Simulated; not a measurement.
# Ho2O2Cl2, PBE: a self-consistent calculation at fixed positions

Program: an electronic-structure code (development build), plane waves with its own PAW datasets. The cell is strained, with displaced atoms. It was generated, and needn't be a real material.

## Input

Lengths are in Å, energies in eV and positions fractional. Keys for the starting density, mixing and convergence are left out.

```yaml
crystal:
  lattice:
    - [3.920355, 0.044631, 0.005946]
    - [0.044631, 3.823469, -0.009538]
    - [0.010084, -0.016175, 6.586857]
  atoms:
    - { symbol: Ho, position: [0.008853, 0.504974, 0.172837], spin: 4, spin_axis: [0.31992, 0.46252, 0.82687] }
    - { symbol: Ho, position: [0.49844, 0.012639, 0.815417], spin: 4, spin_axis: [0.75061, -0.62787, 0.20581] }
    - { symbol: O, position: [0.007379, 0.984046, 0.996952] }
    - { symbol: O, position: [0.498109, 0.492353, 0.999098] }
    - { symbol: Cl, position: [0.979159, 0.490561, 0.629913] }
    - { symbol: Cl, position: [0.485193, 0.988015, 0.358382] }
kpoints:
  mp_grid: { grid: [5, 5, 3], shift: [0.5, 0.5, 0.5] }
magnetization:
  noncollinear: true
  spin_orbit: false
scf:
  occupations: { method: fermi_dirac }
hamiltonian:
  pseudopotentials: { kind: paw }
  xc: pbe
total_charge: 2
basis:
  ecutwfc: 420
```

## Result

- Free energy: -25964.0541 eV per cell, -4327.3423 eV per atom (its zero depends on the PAW datasets)
- Energy extrapolated to zero smearing: -25963.9358 eV per cell
- Valence electrons: 66
- k-points at the start of the run: 38
- Spin: spinor wavefunctions
- Total spin moment of the cell: about (7.0, -1.2, 6.7) μB

Electrons near each atom are the smooth valence density's integral over a sphere (radii in Å: Ho 1.40, O 0.95, Cl 1.28). The spheres may overlap, only waves up to 11 Å⁻¹ are summed, and the values aren't ionic charges. The spin moments are the program's own, under a smooth weight round each atom that overlaps its neighbours', so an atom can show some of a neighbour's spin and they needn't add up to the total.

| Atom | Electrons | Spin moment (x, y, z), μB |
|---|---|---|
| Ho 1 | 18.62 | 2.91, -0.49, 2.76 |
| Ho 2 | 18.58 | 2.89, -0.48, 2.75 |
| O 3 | 5.58 | 0.39, -0.07, 0.37 |
| O 4 | 5.58 | 0.41, -0.07, 0.39 |
| Cl 5 | 6.02 | 0.16, -0.03, 0.15 |
| Cl 6 | 6.02 | 0.17, -0.03, 0.16 |

Long-wave Fourier components of the smooth valence density, as its integral over the cell times exp(-iG·r), in electrons:

| h k l | d, Å | Re | Im |
|---|---|---|---|
| 0 0 1 | 6.587 | 19.5 | 0.44 |
| 1 0 0 | 3.920 | -0.03 | -1.14 |
| 0 1 0 | 3.823 | -0.06 | -0.41 |
| 1 0 1 | 3.373 | -0.53 | -20.6 |
| 1 0 -1 | 3.364 | 1.99 | 18.8 |
| 0 1 -1 | 3.313 | -2.58 | -19.7 |
| 0 1 1 | 3.299 | 1.07 | 19.6 |
| 0 0 2 | 3.293 | -9.17 | -1.15 |
| 1 1 0 | 2.769 | -22.7 | 1.36 |
| 1 -1 0 | 2.706 | -22.2 | -1.83 |
| 1 1 -1 | 2.554 | 0.90 | 2.05 |
| 1 1 1 | 2.551 | 1.23 | 1.72 |
| 1 0 2 | 2.525 | 1.86 | -23.0 |
| 1 0 -2 | 2.518 | 1.58 | 23.3 |

This state isn't known to be the ground state. An open f shell has many self-consistent states, and a run often ends in a higher one.
